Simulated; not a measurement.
# SeIn, a composed functional: a self-consistent calculation at fixed positions

Program: an electronic-structure code (development build), plane waves with its own PAW datasets. The cell is a known structure type with other elements put in, then strained and with its atoms displaced. It was generated, and needn't be a real material.

## Input

Lengths are in Å, energies in eV and positions fractional. Keys for the starting density, mixing and convergence are left out.

```yaml
crystal:
  lattice:
    - [0.028268, 2.786536, 2.804538]
    - [2.776553, 0.01935, 2.813456]
    - [2.770164, 2.789066, 0.025739]
  atoms:
    - { symbol: Se, position: [0.521459, 0.44994, 0.522163] }
    - { symbol: In, position: [0.025203, 0.956608, 0.998934] }
kpoints:
  mp_grid: { grid: [6, 6, 6], shift: [0.5, 0.5, 0.0] }
magnetization:
  spin_polarized: false
scf:
  occupations: { method: fermi_dirac }
  lower_state_search: "off"
hamiltonian:
  pseudopotentials: { kind: paw }
  xc: { exchange: { slater: 0.55, b88: 0.45 }, correlation: vwn5 }
basis:
  ecutwfc: 420
```

## Result

- Free energy: -10999.8887 eV per cell, -5499.9443 eV per atom (its zero depends on the PAW datasets)
- Energy extrapolated to zero smearing: -10999.8816 eV per cell
- Valence electrons: 29
- k-points at the start of the run: 108
- Spin: not polarised

Electrons near each atom are the smooth valence density's integral over a sphere (radii in Å: Se 1.40, In 1.40). The spheres may overlap, only waves up to 11 Å⁻¹ are summed, and the values aren't ionic charges.

| Atom | Electrons |
|---|---|
| Se 1 | 15.14 |
| In 2 | 11.52 |

Long-wave Fourier components of the smooth valence density, as its integral over the cell times exp(-iG·r), in electrons:

| h k l | d, Å | Re | Im |
|---|---|---|---|
| 1 1 1 | 3.236 | -3.45 | 0.51 |
| 0 1 0 | 3.206 | -3.13 | -1.37 |
| 0 0 1 | 3.196 | -3.28 | 1.62 |
| 1 0 0 | 3.192 | -3.39 | 0.27 |
| 1 1 0 | 2.796 | 17.3 | 2.68 |
| 1 0 1 | 2.778 | 17.0 | -3.88 |
| 0 1 1 | 2.759 | 16.9 | 3.72 |
| 2 1 1 | 1.977 | 12.3 | -0.90 |
| 1 2 1 | 1.976 | 11.5 | 4.45 |
| 1 1 2 | 1.965 | 12.2 | -0.16 |
| 0 1 -1 | 1.965 | 11.3 | 4.55 |
| 1 0 -1 | 1.952 | 12.1 | -0.72 |
| 1 -1 0 | 1.950 | 11.0 | -5.19 |
| 2 2 1 | 1.693 | -2.82 | -0.56 |

This state isn't known to be the ground state.
